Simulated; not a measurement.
# Nb2P2S2, r2SCAN: a self-consistent calculation at fixed positions

Program: an electronic-structure code (development build), plane waves with its own PAW datasets. The cell is strained, with displaced atoms. It was generated, and needn't be a real material.

## Input

Lengths are in Å, energies in eV and positions fractional. Keys for the starting density, mixing and convergence are left out.

```yaml
crystal:
  lattice:
    - [-0.003053, 0.026574, 4.696714]
    - [3.448962, 0.013497, -0.002221]
    - [1.749327, 5.985682, -2.31606]
  atoms:
    - { symbol: Nb, position: [0.590012, 0.817702, 0.249663] }
    - { symbol: Nb, position: [0.390449, 0.076968, 0.741105] }
    - { symbol: P, position: [0.268385, 0.494747, 0.009358] }
    - { symbol: P, position: [0.826829, 0.458782, 0.019168] }
    - { symbol: S, position: [0.215623, 0.824128, 0.441328] }
    - { symbol: S, position: [0.806126, 0.156122, 0.61493] }
kpoints:
  mp_grid: { grid: [4, 5, 3], shift: [0.5, 0.5, 0.0] }
magnetization:
  spin_polarized: false
scf:
  occupations: { method: fermi_dirac, width: 0.0482 }
  lower_state_search: "off"
hamiltonian:
  pseudopotentials: { kind: paw }
  xc: r2scan
basis:
  ecutwfc: 500
```

## Result

- Free energy: -12461.3196 eV per cell, -2076.8866 eV per atom (its zero depends on the PAW datasets)
- Energy extrapolated to zero smearing: -12461.3076 eV per cell
- Valence electrons: 48
- k-points at the start of the run: 30
- Spin: not polarised

Electrons near each atom are the smooth valence density's integral over a sphere (radii in Å: Nb 1.40, P 1.39, S 1.32). The spheres may overlap, only waves up to 11 Å⁻¹ are summed, and the values aren't ionic charges.

| Atom | Electrons |
|---|---|
| Nb 1 | 11.39 |
| Nb 2 | 11.54 |
| P 3 | 5.21 |
| P 4 | 4.79 |
| S 5 | 5.60 |
| S 6 | 5.52 |

Long-wave Fourier components of the smooth valence density, as the integral over the cell of the density times exp(-iG·r), in electrons:

| h k l | d, Å | Re | Im |
|---|---|---|---|
| 0 0 1 | 5.992 | -1.07 | 0.76 |
| 1 0 0 | 4.389 | -11.7 | -1.41 |
| 1 0 -1 | 4.356 | -7.47 | -0.31 |
| 0 1 1 | 3.321 | 5.74 | 3.53 |
| 0 1 0 | 3.308 | 8.56 | 2.97 |
| 1 0 1 | 3.060 | 4.96 | 1.42 |
| 1 0 -2 | 3.026 | 8.06 | -1.16 |
| 0 0 2 | 2.996 | -7.61 | -2.35 |
| 1 -1 -1 | 2.782 | -7.95 | 4.14 |
| 1 1 0 | 2.778 | -6.92 | -4.67 |
| 0 1 2 | 2.621 | -12.0 | -2.42 |
| 0 1 -1 | 2.600 | -13.6 | -3.87 |
| 1 1 1 | 2.533 | -5.28 | -0.02 |
| 1 -1 0 | 2.523 | -4.57 | 0.99 |

This state isn't known to be the ground state.
